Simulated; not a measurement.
# Ge4SnNi2, r2SCAN: a self-consistent calculation at fixed positions

Program: an electronic-structure code (development build), plane waves with its own PAW datasets. The cell is a crystal's, with a point defect. It was generated, and needn't be a real material.

## Input

Lengths are in Å, energies in eV and positions fractional. Keys for the starting density, mixing and convergence are left out.

```yaml
crystal:
  lattice:
    - [4.206848, 0.108378, -0.031914]
    - [1.889253, -8.504501, -0.053775]
    - [0.031622, -0.018963, -3.953307]
  atoms:
    - { symbol: Ge, position: [0.531, 0.071989, 0.73686] }
    - { symbol: Ge, position: [0.563333, 0.933541, 0.242304] }
    - { symbol: Sn, position: [0.884771, 0.226444, 0.25367] }
    - { symbol: Ge, position: [0.760037, 0.519151, 0.725702] }
    - { symbol: Ge, position: [0.267609, 0.517302, 0.255095] }
    - { symbol: Ni, position: [0.26459, 0.400405, 0.742596] }
    - { symbol: Ni, position: [0.6888, 0.650602, 0.255084] }
kpoints:
  mp_grid: { grid: [4, 2, 5], shift: [0.0, 0.5, 0.0] }
magnetization:
  spin_polarized: false
scf:
  occupations: { method: cold, width: 0.0145 }
  lower_state_search: "off"
hamiltonian:
  pseudopotentials: { kind: paw }
  xc: r2scan
basis:
  ecutwfc: 500
```

## Result

- Free energy: -34937.7207 eV per cell, -4991.1030 eV per atom (its zero depends on the PAW datasets)
- Energy extrapolated to zero smearing: -34937.7209 eV per cell
- Valence electrons: 106
- k-points at the start of the run: 20
- Spin: not polarised

Electrons near each atom are the smooth valence density's integral over a sphere (radii in Å: Ge 1.40, Sn 1.40, Ni 1.38). The spheres may overlap, only waves up to 11 Å⁻¹ are summed, and the values aren't ionic charges.

| Atom | Electrons |
|---|---|
| Ge 1 | 13.07 |
| Ge 2 | 13.02 |
| Sn 3 | 12.07 |
| Ge 4 | 13.31 |
| Ge 5 | 13.27 |
| Ni 6 | 18.07 |
| Ni 7 | 17.94 |

Long-wave Fourier components of the smooth valence density, as its integral over the cell times exp(-iG·r), in electrons:

| h k l | d, Å | Re | Im |
|---|---|---|---|
| 0 1 0 | 8.550 | -24.5 | -6.18 |
| 0 2 0 | 4.275 | 26.8 | -8.65 |
| 1 0 0 | 4.130 | -21.5 | 12.2 |
| 1 1 0 | 4.034 | -27.9 | 0.22 |
| 0 0 1 | 3.953 | -3.86 | -9.95 |
| 0 1 1 | 3.601 | 22.6 | -4.12 |
| 0 1 -1 | 3.575 | -17.6 | 5.26 |
| 1 -1 0 | 3.468 | 2.05 | 20.1 |
| 1 2 0 | 3.303 | 8.63 | -7.33 |
| 0 2 1 | 2.917 | -14.9 | 16.6 |
| 0 2 -1 | 2.888 | 11.3 | -14.0 |
| 1 0 1 | 2.875 | 14.4 | -1.93 |
| 0 3 0 | 2.850 | 0.50 | 4.31 |
| 1 1 1 | 2.848 | -14.5 | -6.86 |

This state isn't known to be the ground state.
